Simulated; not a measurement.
# Hg2W2O8, r2SCAN: a self-consistent calculation at fixed positions

Program: an electronic-structure code (development build), plane waves with its own PAW datasets. The cell matches entry 2010794 of the Crystallography Open Database, at 1.028 times its volume per atom.

## Input

Lengths are in Å, energies in eV and positions fractional. Keys for the starting density, mixing and convergence are left out.

```yaml
crystal:
  lattice:
    - [5.73300778, 3.03414514, 0.0]
    - [5.73300778, -3.03414514, 0.0]
    - [2.04349738, 0.0, -4.7772609]
  atoms:
    - { symbol: Hg, position: [0.5, 0.0, 0.0] }
    - { symbol: Hg, position: [0.0, 0.5, 0.5] }
    - { symbol: W, position: [0.1879, 0.8121, 0.75] }
    - { symbol: W, position: [0.8121, 0.1879, 0.25] }
    - { symbol: O, position: [0.1884, 0.0048, 0.9721] }
    - { symbol: O, position: [0.9952, 0.8116, 0.5279] }
    - { symbol: O, position: [0.8116, 0.9952, 0.0279] }
    - { symbol: O, position: [0.0048, 0.1884, 0.4721] }
    - { symbol: O, position: [0.4838, 0.7482, 0.5255] }
    - { symbol: O, position: [0.2518, 0.5162, 0.9745] }
    - { symbol: O, position: [0.5162, 0.2518, 0.4745] }
    - { symbol: O, position: [0.7482, 0.4838, 0.0255] }
kpoints:
  mp_grid: { grid: [4, 4, 4], shift: [0.5, 0.5, 0.0] }
magnetization:
  spin_polarized: false
scf:
  occupations: { method: fermi_dirac, width: 0.0529 }
  lower_state_search: "off"
hamiltonian:
  pseudopotentials: { kind: paw }
  xc: r2scan
basis:
  ecutwfc: 500
```

## Result

- Free energy: -52998.4824 eV per cell, -4416.5402 eV per atom (its zero depends on the PAW datasets)
- Energy extrapolated to zero smearing: -52998.4824 eV per cell
- Valence electrons: 116
- k-points at the start of the run: 22
- Spin: not polarised

Electrons near each atom are the smooth valence density's integral over a sphere (radii in Å: Hg 1.40, W 1.40, O 0.95). The spheres may overlap, only waves up to 11 Å⁻¹ are summed, and the values aren't ionic charges.

| Atom | Electrons |
|---|---|
| Hg 1 | 18.54 |
| Hg 2 | 18.54 |
| W 3 | 13.48 |
| W 4 | 13.48 |
| O 5 | 5.77 |
| O 6 | 5.77 |
| O 7 | 5.77 |
| O 8 | 5.77 |
| O 9 | 5.74 |
| O 10 | 5.74 |
| O 11 | 5.74 |
| O 12 | 5.74 |

Long-wave Fourier components of the smooth valence density, as its integral over the cell times exp(-iG·r), in electrons:

| h k l | d, Å | Re | Im |
|---|---|---|---|
| 1 1 0 | 5.271 | -1.85 | 0.00 |
| 0 1 0 | 5.259 | 12.1 | 0.00 |
| 1 0 0 | 5.259 | 12.1 | 0.00 |
| 1 0 1 | 3.942 | -5.93 | 0.00 |
| 0 1 1 | 3.942 | 5.93 | 0.00 |
| 0 1 -1 | 3.234 | 40.2 | 0.00 |
| 1 0 -1 | 3.234 | -40.2 | 0.00 |
| 1 2 1 | 3.085 | -38.8 | 0.00 |
| 2 1 1 | 3.085 | 38.8 | 0.00 |
| 1 2 0 | 3.041 | 8.71 | 0.00 |
| 2 1 0 | 3.041 | 8.71 | 0.00 |
| 1 -1 0 | 3.034 | -29.8 | 0.00 |
| 2 2 0 | 2.635 | 6.33 | 0.00 |
| 0 2 0 | 2.630 | 15.6 | 0.00 |

This state isn't known to be the ground state.
